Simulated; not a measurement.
# Bi2Au3, a composed functional: a self-consistent calculation at fixed positions

Program: an electronic-structure code (development build), plane waves with its own PAW datasets. The cell is a crystal's, with a point defect. It was generated, and needn't be a real material.

## Input

Lengths are in Å, energies in eV and positions fractional. Keys for the starting density, mixing and convergence are left out.

```yaml
crystal:
  lattice:
    - [0.033498, 4.059854, 3.987167]
    - [3.984053, 0.076855, 3.943811]
    - [4.102742, 4.135187, -0.041835]
  atoms:
    - { symbol: Bi, position: [0.969361, 0.02018, 0.026815] }
    - { symbol: Bi, position: [0.221432, 0.222417, 0.304814] }
    - { symbol: Au, position: [0.58468, 0.663714, 0.608821] }
    - { symbol: Au, position: [0.159175, 0.625733, 0.561923] }
    - { symbol: Au, position: [0.671551, 0.582551, 0.116308] }
kpoints:
  mp_grid: { grid: [4, 4, 4], shift: [0.5, 0.0, 0.5] }
magnetization:
  spin_polarized: false
scf:
  occupations: { method: fermi_dirac, width: 0.0395 }
  lower_state_search: "off"
hamiltonian:
  pseudopotentials: { kind: paw }
  xc:
    exchange: { pbe: { weight: 1.0, kappa: 0.81, mu: 0.2525 } }
    correlation: pbe
basis:
  ecutwfc: 420
```

## Result

- Free energy: -64510.6497 eV per cell, -12902.1299 eV per atom (its zero depends on the PAW datasets)
- Energy extrapolated to zero smearing: -64510.6422 eV per cell
- Valence electrons: 87
- k-points at the start of the run: 32
- Spin: not polarised

Electrons near each atom are the smooth valence density's integral over a sphere (radii in Å: Bi 1.40, Au 1.40). The spheres may overlap, only waves up to 11 Å⁻¹ are summed, and the values aren't ionic charges.

| Atom | Electrons |
|---|---|
| Bi 1 | 12.69 |
| Bi 2 | 12.70 |
| Au 3 | 17.77 |
| Au 4 | 17.80 |
| Au 5 | 17.76 |

Long-wave Fourier components of the smooth valence density, as its integral over the cell times exp(-iG·r), in electrons:

| h k l | d, Å | Re | Im |
|---|---|---|---|
| 0 0 1 | 4.736 | -7.56 | -7.04 |
| 1 1 1 | 4.670 | 1.16 | -1.87 |
| 1 0 0 | 4.621 | 0.58 | -0.33 |
| 0 1 0 | 4.554 | -19.0 | 19.2 |
| 1 0 1 | 4.057 | 5.95 | 16.6 |
| 0 1 1 | 4.024 | -1.39 | -15.1 |
| 1 1 0 | 3.986 | 3.49 | -17.4 |
| 1 1 2 | 2.912 | 1.56 | -1.72 |
| 1 0 -1 | 2.862 | 4.78 | 18.3 |
| 2 1 1 | 2.845 | 3.84 | -4.45 |
| 0 1 -1 | 2.842 | 23.6 | -6.58 |
| 1 -1 0 | 2.805 | 22.4 | 4.00 |
| 1 2 1 | 2.802 | 24.6 | 6.22 |
| 1 0 2 | 2.470 | 18.2 | 9.65 |

This state isn't known to be the ground state.
